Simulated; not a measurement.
# Al4Au2Ge6, r2SCAN: a self-consistent calculation at fixed positions

Program: an electronic-structure code (development build), plane waves with its own PAW datasets. The cell is a known structure type with other elements put in, at an estimated volume. It was generated, and needn't be a real material.

## Input

Lengths are in Å, energies in eV and positions fractional. Keys for the starting density, mixing and convergence are left out.

```yaml
crystal:
  lattice:
    - [-3.845208, 6.659737, 0.0]
    - [3.845208, 0.0, 4.035742]
    - [3.845208, 6.659737, 0.0]
  atoms:
    - { symbol: Al, position: [0.24852, 0.49704, 0.75148] }
    - { symbol: Al, position: [0.75148, 0.50296, 0.24852] }
    - { symbol: Al, position: [0.25, 0.5, 0.25] }
    - { symbol: Al, position: [0.75, 0.5, 0.75] }
    - { symbol: Au, position: [0.66662, 0.0, 0.66662] }
    - { symbol: Au, position: [0.33338, 0.0, 0.33338] }
    - { symbol: Ge, position: [0.1647, 0.0, 0.1647] }
    - { symbol: Ge, position: [0.8353, 0.0, 0.8353] }
    - { symbol: Ge, position: [0.83414, 0.0, 0.33054] }
    - { symbol: Ge, position: [0.16586, 0.0, 0.66946] }
    - { symbol: Ge, position: [0.66946, 0.0, 0.16586] }
    - { symbol: Ge, position: [0.33054, 0.0, 0.83414] }
kpoints:
  mp_grid: { grid: [4, 5, 4], shift: [0.0, 0.0, 0.0] }
magnetization:
  spin_polarized: false
scf:
  occupations: { method: fermi_dirac }
  lower_state_search: "off"
hamiltonian:
  pseudopotentials: { kind: paw }
  xc: r2scan
basis:
  ecutwfc: 500
```

## Result

- Free energy: -54297.0193 eV per cell, -4524.7516 eV per atom (its zero depends on the PAW datasets)
- Energy extrapolated to zero smearing: -54296.9624 eV per cell
- Valence electrons: 134
- k-points at the start of the run: 27
- Spin: not polarised

Electrons near each atom are the smooth valence density's integral over a sphere (radii in Å: Al 1.40, Au 1.40, Ge 1.40). The spheres may overlap, only waves up to 11 Å⁻¹ are summed, and the values aren't ionic charges.

| Atom | Electrons |
|---|---|
| Al 1 | 1.82 |
| Al 2 | 1.82 |
| Al 3 | 1.80 |
| Al 4 | 1.80 |
| Au 5 | 18.47 |
| Au 6 | 18.47 |
| Ge 7 | 13.74 |
| Ge 8 | 13.74 |
| Ge 9 | 13.74 |
| Ge 10 | 13.74 |
| Ge 11 | 13.74 |
| Ge 12 | 13.74 |

Long-wave Fourier components of the smooth valence density, as its integral over the cell times exp(-iG·r), in electrons:

| h k l | d, Å | Re | Im |
|---|---|---|---|
| 1 0 1 | 6.660 | -3.16 | 0.00 |
| 0 0 1 | 5.137 | -3.07 | 0.00 |
| 1 0 0 | 5.137 | -3.07 | 0.00 |
| 1 -1 0 | 5.137 | -3.07 | 0.00 |
| 0 1 1 | 5.137 | -3.07 | 0.00 |
| 0 1 0 | 4.036 | 91.1 | 0.00 |
| 1 -1 -1 | 3.845 | 6.09 | 0.00 |
| 1 0 2 | 3.471 | 5.34 | 0.00 |
| 1 1 2 | 3.471 | 5.33 | 0.00 |
| 2 0 1 | 3.471 | 5.34 | 0.00 |
| 2 -1 1 | 3.471 | 5.33 | 0.00 |
| 1 -1 1 | 3.451 | -1.72 | 0.00 |
| 1 1 1 | 3.451 | -1.72 | 0.00 |
| 0 1 2 | 3.330 | -40.8 | 0.00 |

This state isn't known to be the ground state.
